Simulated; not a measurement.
# F6KMnSn3O4P, LDA: a self-consistent calculation at fixed positions

Program: an electronic-structure code (development build), plane waves with its own PAW datasets. The cell is a stack of two films. It was generated, and needn't be a real material.

## Input

Lengths are in Å, energies in eV and positions fractional. Keys for the starting density, mixing and convergence are left out.

```yaml
crystal:
  lattice:
    - [6.713153, 0.138652, -0.186927]
    - [-3.209292, -6.102554, 0.272737]
    - [-0.225649, -0.2542, 7.844179]
  atoms:
    - { symbol: F, position: [0.540639, 0.533486, 0.062197], spin: 0.0 }
    - { symbol: F, position: [0.474415, 0.991297, 0.045715], spin: 0.0 }
    - { symbol: F, position: [0.00821, 0.487193, 0.049294], spin: 0.0 }
    - { symbol: K, position: [0.025967, 0.004684, 0.059786], spin: 0.0 }
    - { symbol: Mn, position: [0.347537, 0.693885, 0.18831], spin: 4.5 }
    - { symbol: Sn, position: [0.721272, 0.418982, 0.379681], spin: 0.0 }
    - { symbol: Sn, position: [0.469644, 0.80635, 0.656269], spin: 0.0 }
    - { symbol: Sn, position: [0.117447, 0.156633, 0.642873], spin: 0.0 }
    - { symbol: O, position: [0.791066, 0.440189, 0.879934], spin: 0.0 }
    - { symbol: O, position: [0.384137, 0.861436, 0.382866], spin: 0.0 }
    - { symbol: O, position: [0.135821, 0.025386, 0.352029], spin: 0.0 }
    - { symbol: F, position: [0.211724, 0.785256, 0.775247], spin: 0.0 }
    - { symbol: F, position: [0.295156, 0.469452, 0.564034], spin: 0.0 }
    - { symbol: F, position: [0.876339, 0.21321, 0.476371], spin: 0.0 }
    - { symbol: O, position: [0.474992, 0.190218, 0.650373], spin: 0.0 }
    - { symbol: P, position: [0.534747, 0.237478, 0.87959], spin: 0.0 }
kpoints:
  mp_grid: { grid: [3, 3, 3], shift: [0.5, 0.5, 0.0] }
magnetization:
  spin_polarized: true
scf:
  occupations: { method: gaussian, width: 0.1812 }
hamiltonian:
  pseudopotentials: { kind: paw }
  xc: lda
basis:
  ecutwfc: 420
```

## Result

- Free energy: -30677.0935 eV per cell, -1917.3183 eV per atom (its zero depends on the PAW datasets)
- Energy extrapolated to zero smearing: -30677.0593 eV per cell
- Valence electrons: 137
- k-points at the start of the run: 14
- Spin: collinear
- Total spin moment of the cell: about 3.0 μB

Electrons near each atom are the smooth valence density's integral over a sphere (radii in Å: F 0.96, K 1.40, Mn 1.40, Sn 1.40, O 0.95, P 1.39). The spheres may overlap, only waves up to 11 Å⁻¹ are summed, and the values aren't ionic charges. The spin moments are the program's own, from other spheres that don't overlap.

| Atom | Electrons | Spin moment, μB |
|---|---|---|
| F 1 | 6.57 | 0.02 |
| F 2 | 6.66 | 0.01 |
| F 3 | 6.55 | -0.14 |
| K 4 | 7.85 | 0.00 |
| Mn 5 | 14.00 | 3.56 |
| Sn 6 | 11.78 | 0.01 |
| Sn 7 | 12.26 | 0.00 |
| Sn 8 | 12.25 | 0.00 |
| O 9 | 5.60 | -0.19 |
| O 10 | 5.47 | -0.18 |
| O 11 | 5.29 | -0.77 |
| F 12 | 6.69 | -0.01 |
| F 13 | 6.73 | 0.00 |
| F 14 | 6.66 | 0.00 |
| O 15 | 5.58 | -0.04 |
| P 16 | 5.56 | -0.01 |

Long-wave Fourier components of the smooth valence density, as its integral over the cell times exp(-iG·r), in electrons:

| h k l | d, Å | Re | Im |
|---|---|---|---|
| 0 0 1 | 7.824 | -7.71 | 0.70 |
| 0 1 0 | 6.026 | -0.31 | 0.28 |
| 1 0 0 | 5.876 | -15.1 | -21.3 |
| 1 -1 0 | 5.844 | -18.2 | 3.82 |
| 0 1 1 | 4.923 | 3.15 | 22.9 |
| 1 -1 -1 | 4.873 | -5.37 | -12.2 |
| 1 0 -1 | 4.745 | -4.67 | 3.58 |
| 1 0 1 | 4.653 | 5.26 | 3.12 |
| 0 1 -1 | 4.638 | -15.3 | 5.47 |
| 1 -1 1 | 4.512 | -3.50 | -4.45 |
| 0 0 2 | 3.912 | 7.17 | -20.3 |
| 1 1 0 | 3.456 | 25.1 | -37.4 |
| 1 -2 0 | 3.437 | 24.4 | 20.2 |
| 1 -1 -2 | 3.378 | -24.4 | 13.8 |

This state isn't known to be the ground state.
